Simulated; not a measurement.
# B2Ru3Tm, PBE: a self-consistent calculation at fixed positions

Program: an electronic-structure code (development build), plane waves with its own PAW datasets. The cell is a crystal's, with a point defect. It was generated, and needn't be a real material.

## Input

Lengths are in Å, energies in eV and positions fractional. Keys for the starting density, mixing and convergence are left out.

```yaml
crystal:
  lattice:
    - [5.330874, 0.182933, 0.118682]
    - [-2.507013, 4.519168, -0.146419]
    - [0.06425, -0.054434, 2.94626]
  atoms:
    - { symbol: B, position: [0.315662, 0.637832, 0.98804] }
    - { symbol: B, position: [0.680043, 0.323934, 0.028674] }
    - { symbol: Ru, position: [0.544852, 0.011497, 0.502937] }
    - { symbol: Ru, position: [0.470802, 0.540977, 0.491706] }
    - { symbol: Ru, position: [0.036804, 0.539623, 0.509912] }
    - { symbol: Tm, position: [0.985201, 0.983992, 0.005452] }
kpoints:
  mp_grid: { grid: [4, 4, 6], shift: [0.0, 0.5, 0.5] }
magnetization:
  spin_polarized: false
scf:
  occupations: { method: fermi_dirac }
  lower_state_search: "off"
hamiltonian:
  pseudopotentials: { kind: paw }
  xc: pbe
basis:
  ecutwfc: 420
```

## Result

- Free energy: -30857.9234 eV per cell, -5142.9872 eV per atom (its zero depends on the PAW datasets)
- Energy extrapolated to zero smearing: -30857.7157 eV per cell
- Valence electrons: 77
- k-points at the start of the run: 48
- Spin: not polarised

Electrons near each atom are the smooth valence density's integral over a sphere (radii in Å: B 1.15, Ru 1.40, Tm 1.40). The spheres may overlap, only waves up to 11 Å⁻¹ are summed, and the values aren't ionic charges.

| Atom | Electrons |
|---|---|
| B 1 | 4.21 |
| B 2 | 3.16 |
| Ru 3 | 15.89 |
| Ru 4 | 16.28 |
| Ru 5 | 15.99 |
| Tm 6 | 21.16 |

Long-wave Fourier components of the smooth valence density, as its integral over the cell times exp(-iG·r), in electrons:

| h k l | d, Å | Re | Im |
|---|---|---|---|
| 1 0 0 | 4.750 | 4.88 | 0.02 |
| 0 1 0 | 4.600 | 4.68 | 7.14 |
| 1 -1 0 | 4.470 | 3.14 | 7.93 |
| 0 0 1 | 2.942 | -10.1 | -0.40 |
| 1 1 0 | 2.741 | 9.61 | 9.85 |
| 2 -1 0 | 2.659 | 8.94 | -6.24 |
| 1 -2 0 | 2.580 | 9.67 | -4.24 |
| 1 -1 1 | 2.526 | 21.6 | -6.38 |
| 1 0 1 | 2.525 | 21.3 | 2.63 |
| 0 1 -1 | 2.525 | 20.6 | -1.75 |
| 1 0 -1 | 2.478 | 20.4 | 1.97 |
| 0 1 1 | 2.435 | 19.6 | -2.42 |
| 1 -1 -1 | 2.395 | 20.7 | -3.29 |
| 2 0 0 | 2.375 | 32.0 | -2.13 |

This state isn't known to be the ground state.
